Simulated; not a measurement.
# V2Fe4O8, PBE +U: a self-consistent calculation at fixed positions

Program: an electronic-structure code (development build), plane waves with its own PAW datasets. The cell is a known structure type with other elements put in, at an estimated volume. It was generated, and needn't be a real material.

## Input

Lengths are in Å, energies in eV and positions fractional. Keys for the starting density, mixing and convergence are left out.

```yaml
crystal:
  lattice:
    - [0.0, 4.11678092, 4.11678092]
    - [4.11678092, 0.0, 4.11678092]
    - [4.11678092, 4.11678092, 0.0]
  atoms:
    - { symbol: V, position: [0.125, 0.125, 0.125], spin: 2.0 }
    - { symbol: V, position: [0.875, 0.875, 0.875], spin: 2.0 }
    - { symbol: Fe, position: [0.5, 0.5, 0.5], spin: 4.0 }
    - { symbol: Fe, position: [0.0, 0.5, 0.5], spin: -4.0 }
    - { symbol: Fe, position: [0.5, 0.5, 0.0], spin: -4.0 }
    - { symbol: Fe, position: [0.5, 0.0, 0.5], spin: -4.0 }
    - { symbol: O, position: [0.2617, 0.2617, 0.2617] }
    - { symbol: O, position: [0.2851, 0.7383, 0.7383] }
    - { symbol: O, position: [0.2617, 0.2617, 0.7149] }
    - { symbol: O, position: [0.7383, 0.2851, 0.7383] }
    - { symbol: O, position: [0.7149, 0.2617, 0.2617] }
    - { symbol: O, position: [0.7383, 0.7383, 0.7383] }
    - { symbol: O, position: [0.2617, 0.7149, 0.2617] }
    - { symbol: O, position: [0.7383, 0.7383, 0.2851] }
kpoints:
  mp_grid: { grid: [4, 4, 4], shift: [0.0, 0.0, 0.0] }
magnetization:
  spin_polarized: true
scf:
  occupations: { method: cold, width: 0.0171 }
hamiltonian:
  pseudopotentials: { kind: paw }
  xc: pbe
  hubbard:
    projectors: all-electron-ortho-atomic
    sites:
      - { species: Fe, l: d, u_eff: 5.38 }
      - { species: V, l: d, u_eff: 6.92 }
basis:
  ecutwfc: 420
```

## Result

- Free energy: -28268.6725 eV per cell, -2019.1909 eV per atom (its zero depends on the PAW datasets)
- Energy extrapolated to zero smearing: -28268.6725 eV per cell
- Valence electrons: 138
- k-points at the start of the run: 36 (the crystal's symmetry wasn't imposed)
- Spin: collinear
- Total spin moment of the cell: about -6.0 μB

Electrons near each atom are the smooth valence density's integral over a sphere (radii in Å: V 1.40, Fe 1.40, O 0.95). The spheres may overlap, only waves up to 11 Å⁻¹ are summed, and the values aren't ionic charges. The spin moments are the program's own, from other spheres that don't overlap.

| Atom | Electrons | Spin moment, μB |
|---|---|---|
| V 1 | 12.56 | 1.52 |
| V 2 | 12.56 | 1.52 |
| Fe 3 | 16.50 | 3.24 |
| Fe 4 | 16.25 | -3.90 |
| Fe 5 | 16.25 | -3.90 |
| Fe 6 | 16.50 | -3.33 |
| O 7 | 5.85 | -0.21 |
| O 8 | 5.85 | -0.11 |
| O 9 | 5.85 | -0.11 |
| O 10 | 5.85 | -0.16 |
| O 11 | 5.85 | -0.11 |
| O 12 | 5.85 | -0.21 |
| O 13 | 5.85 | -0.16 |
| O 14 | 5.85 | -0.11 |

Long-wave Fourier components of the smooth valence density, as its integral over the cell times exp(-iG·r), in electrons:

| h k l | d, Å | Re | Im |
|---|---|---|---|
| 0 0 1 | 4.754 | -17.4 | 0.00 |
| 0 1 0 | 4.754 | -17.1 | 0.00 |
| 1 0 0 | 4.754 | -17.4 | 0.00 |
| 1 1 1 | 4.754 | 17.1 | 0.00 |
| 1 0 1 | 4.117 | 0.46 | 0.00 |
| 0 1 -1 | 2.911 | 16.8 | 0.00 |
| 1 0 -1 | 2.911 | 17.3 | 0.00 |
| 1 1 2 | 2.911 | -16.8 | 0.00 |
| 1 2 1 | 2.911 | -16.5 | 0.00 |
| 1 -1 0 | 2.911 | 16.8 | 0.00 |
| 2 1 1 | 2.911 | -16.8 | 0.00 |
| 0 1 2 | 2.482 | -28.8 | 0.00 |
| 0 2 1 | 2.482 | -29.2 | 0.00 |
| 1 0 2 | 2.482 | -29.2 | 0.00 |

A later search on this cell and these settings reached a state 1.3 meV per atom lower, so the state above isn't the ground state.
